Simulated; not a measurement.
# NS2Cl6Sb, r2SCAN: a self-consistent calculation at fixed positions

Program: an electronic-structure code (development build), plane waves with its own PAW datasets. The cell is a slab in vacuum. It was generated, and needn't be a real material.

## Input

Lengths are in Å, energies in eV and positions fractional. Keys for the starting density, mixing and convergence are left out.

```yaml
crystal:
  lattice:
    - [7.046245, 0.0, 0.0]
    - [-3.518583, -6.029164, 0.0]
    - [0.0, 0.0, 22.03031575]
  atoms:
    - { symbol: "N", position: [0.333263, 0.553043, 0.47887307] }
    - { symbol: S, position: [0.244839, 0.406042, 0.52598258] }
    - { symbol: S, position: [0.377539, 0.703618, 0.42478677] }
    - { symbol: Cl, position: [0.93052, 0.741376, 0.41649414] }
    - { symbol: Cl, position: [0.742249, 0.396157, 0.53848664] }
    - { symbol: Sb, position: [0.640334, 0.152208, 0.61416804] }
    - { symbol: Cl, position: [0.911672, 0.196457, 0.38583197] }
    - { symbol: Cl, position: [0.293543, 0.939399, 0.56269632] }
    - { symbol: Cl, position: [0.372834, 0.166269, 0.38949255] }
    - { symbol: Cl, position: [0.738744, 0.925936, 0.56280855] }
kpoints:
  mp_grid: { grid: [3, 3, 1], shift: [0.0, 0.5, 0.0] }
magnetization:
  spin_polarized: false
scf:
  occupations: { method: fermi_dirac, width: 0.0157 }
  lower_state_search: "off"
hamiltonian:
  pseudopotentials: { kind: paw }
  xc: r2scan
efield:
  axis: 3
  dipole_correction: true
basis:
  ecutwfc: 500
```

## Result

- Free energy: -15195.4247 eV per cell, -1519.5425 eV per atom (its zero depends on the PAW datasets)
- Energy extrapolated to zero smearing: -15195.4184 eV per cell
- Valence electrons: 74
- k-points at the start of the run: 5
- Spin: not polarised

Electrons near each atom are the smooth valence density's integral over a sphere (radii in Å: N 1.02, S 1.32, Cl 1.28, Sb 1.40). The spheres may overlap, only waves up to 11 Å⁻¹ are summed, and the values aren't ionic charges.

| Atom | Electrons |
|---|---|
| N 1 | 5.64 |
| S 2 | 6.36 |
| S 3 | 5.72 |
| Cl 4 | 5.93 |
| Cl 5 | 6.27 |
| Sb 6 | 13.16 |
| Cl 7 | 5.92 |
| Cl 8 | 6.20 |
| Cl 9 | 5.92 |
| Cl 10 | 6.24 |

Long-wave Fourier components of the smooth valence density, as its integral over the cell times exp(-iG·r), in electrons:

| h k l | d, Å | Re | Im |
|---|---|---|---|
| 0 0 1 | 22.030 | -63.1 | 1.66 |
| 0 0 2 | 11.015 | 35.8 | -3.53 |
| 0 0 3 | 7.343 | -5.14 | 5.52 |
| 1 0 0 | 6.086 | -9.39 | 5.46 |
| 1 -1 0 | 6.082 | -13.6 | 1.96 |
| 0 1 0 | 6.029 | 8.64 | -10.5 |
| 1 0 1 | 5.866 | -0.57 | -10.8 |
| 1 0 -1 | 5.866 | 16.2 | 4.46 |
| 1 -1 1 | 5.862 | 11.0 | -11.9 |
| 1 -1 -1 | 5.862 | 9.60 | 7.17 |
| 0 1 1 | 5.815 | -0.96 | 12.1 |
| 0 1 -1 | 5.815 | -9.41 | 1.58 |
| 0 0 4 | 5.508 | -16.4 | -7.22 |
| 1 0 2 | 5.327 | 8.95 | 8.92 |

This state isn't known to be the ground state.
